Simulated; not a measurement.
# B2Na2P3K4, r2SCAN: a self-consistent calculation at fixed positions

Program: an electronic-structure code (development build), plane waves with its own PAW datasets. The cell is a crystal's, with a point defect. It was generated, and needn't be a real material.

## Input

Lengths are in Å, energies in eV and positions fractional. Keys for the starting density, mixing and convergence are left out.

```yaml
crystal:
  lattice:
    - [-0.012315, 4.968763, -0.07516]
    - [6.423574, -2.499842, -0.034717]
    - [0.048068, 2.640343, -10.483086]
  atoms:
    - { symbol: B, position: [0.510377, 0.000514, 0.00014] }
    - { symbol: Na, position: [0.302477, 0.465557, 0.863031] }
    - { symbol: Na, position: [0.698503, 0.538614, 0.135825] }
    - { symbol: P, position: [0.467089, 0.31095, 0.374215] }
    - { symbol: K, position: [0.00907, 0.857766, 0.816971] }
    - { symbol: K, position: [0.982468, 0.143073, 0.184063] }
    - { symbol: B, position: [0.502024, 0.498697, 0.501007] }
    - { symbol: P, position: [0.337147, 0.762194, 0.088311] }
    - { symbol: P, position: [0.659001, 0.241201, 0.912589] }
    - { symbol: K, position: [0.185229, 0.765347, 0.409862] }
    - { symbol: K, position: [0.819936, 0.237168, 0.594366] }
kpoints:
  mp_grid: { grid: [4, 3, 2], shift: [0.5, 0.5, 0.0] }
magnetization:
  spin_polarized: false
scf:
  occupations: { method: gaussian, width: 0.0307 }
  lower_state_search: "off"
hamiltonian:
  pseudopotentials: { kind: paw }
  xc: r2scan
basis:
  ecutwfc: 500
```

## Result

- Free energy: -11739.9898 eV per cell, -1067.2718 eV per atom (its zero depends on the PAW datasets)
- Energy extrapolated to zero smearing: -11739.9853 eV per cell
- Valence electrons: 75
- k-points at the start of the run: 12
- Spin: not polarised

Electrons near each atom are the smooth valence density's integral over a sphere (radii in Å: B 1.15, Na 1.40, P 1.39, K 1.40). The spheres may overlap, only waves up to 11 Å⁻¹ are summed, and the values aren't ionic charges.

| Atom | Electrons |
|---|---|
| B 1 | 3.03 |
| Na 2 | 8.23 |
| Na 3 | 8.27 |
| P 4 | 4.64 |
| K 5 | 7.81 |
| K 6 | 7.82 |
| B 7 | 2.55 |
| P 8 | 4.71 |
| P 9 | 4.70 |
| K 10 | 7.83 |
| K 11 | 7.84 |

Long-wave Fourier components of the smooth valence density, as its integral over the cell times exp(-iG·r), in electrons:

| h k l | d, Å | Re | Im |
|---|---|---|---|
| 0 0 1 | 10.441 | 8.68 | -3.19 |
| 0 1 0 | 6.417 | -6.30 | -3.76 |
| 0 1 1 | 5.508 | 0.73 | 3.29 |
| 0 1 -1 | 5.427 | -2.99 | 1.74 |
| 0 0 2 | 5.220 | 2.15 | 3.52 |
| 1 -1 1 | 4.551 | 3.55 | 0.87 |
| 1 0 1 | 4.548 | -1.30 | 3.27 |
| 1 -1 0 | 4.509 | -0.15 | -2.35 |
| 1 0 0 | 4.483 | 2.51 | -0.26 |
| 0 1 2 | 4.083 | -9.76 | -0.41 |
| 0 1 -2 | 4.017 | 4.36 | 1.35 |
| 1 0 2 | 3.913 | 10.4 | -3.15 |
| 1 -1 2 | 3.901 | -6.50 | 1.38 |
| 1 -1 -1 | 3.822 | 11.3 | 2.56 |

This state isn't known to be the ground state.
